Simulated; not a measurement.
# Cu2ZnSnS4, PBE: a self-consistent calculation at fixed positions

Program: an electronic-structure code (development build), plane waves with its own PAW datasets. The cell is a slab in vacuum. It was generated, and needn't be a real material.

## Input

Lengths are in Å, energies in eV and positions fractional. Keys for the starting density, mixing and convergence are left out.

```yaml
crystal:
  lattice:
    - [6.383929, 0.0, 0.0]
    - [-0.018668, 7.479415, 0.0]
    - [0.0, 0.0, 18.20189205]
  atoms:
    - { symbol: Cu, position: [0.087342, 0.190921, 0.47376664] }
    - { symbol: Cu, position: [0.640494, 0.458739, 0.47530337] }
    - { symbol: Zn, position: [0.620658, 0.944065, 0.47505948] }
    - { symbol: Sn, position: [0.09804, 0.686839, 0.46698442] }
    - { symbol: S, position: [0.431731, 0.193383, 0.52578265] }
    - { symbol: S, position: [0.986207, 0.457727, 0.53114971] }
    - { symbol: S, position: [0.492831, 0.713697, 0.51983218] }
    - { symbol: S, position: [0.972606, 0.943795, 0.53301558] }
kpoints:
  mp_grid: { grid: [3, 3, 1], shift: [0.0, 0.0, 0.0] }
magnetization:
  spin_polarized: false
scf:
  occupations: { method: fermi_dirac }
  lower_state_search: "off"
hamiltonian:
  pseudopotentials: { kind: paw }
  xc: pbe
efield:
  axis: 3
  dipole_correction: true
basis:
  ecutwfc: 420
```

## Result

- Free energy: -26200.4557 eV per cell, -3275.0570 eV per atom (its zero depends on the PAW datasets)
- Energy extrapolated to zero smearing: -26200.3265 eV per cell
- Valence electrons: 88
- k-points at the start of the run: 5
- Spin: not polarised

Electrons near each atom are the smooth valence density's integral over a sphere (radii in Å: Cu 1.40, Zn 1.40, Sn 1.40, S 1.32). The spheres may overlap, only waves up to 11 Å⁻¹ are summed, and the values aren't ionic charges.

| Atom | Electrons |
|---|---|
| Cu 1 | 18.40 |
| Cu 2 | 18.28 |
| Zn 3 | 11.40 |
| Sn 4 | 12.42 |
| S 5 | 5.15 |
| S 6 | 5.43 |
| S 7 | 5.39 |
| S 8 | 5.31 |

Long-wave Fourier components of the smooth valence density, as its integral over the cell times exp(-iG·r), in electrons:

| h k l | d, Å | Re | Im |
|---|---|---|---|
| 0 0 1 | 18.202 | -85.4 | -6.51 |
| 0 0 2 | 9.101 | 78.2 | 12.7 |
| 0 1 0 | 7.479 | -4.80 | -5.43 |
| 0 1 1 | 6.918 | 4.26 | 6.71 |
| 0 1 -1 | 6.918 | 5.09 | 4.32 |
| 1 0 0 | 6.384 | 6.09 | 3.82 |
| 0 0 3 | 6.067 | -67.5 | -18.3 |
| 1 0 1 | 6.024 | -5.33 | -4.82 |
| 1 0 -1 | 6.024 | -6.06 | -2.95 |
| 0 1 2 | 5.778 | -3.34 | -7.94 |
| 0 1 -2 | 5.778 | -5.31 | -3.49 |
| 1 0 2 | 5.226 | 3.81 | 5.79 |
| 1 0 -2 | 5.226 | 5.41 | 2.29 |
| 1 -1 0 | 4.862 | 7.80 | -2.02 |

This state isn't known to be the ground state.
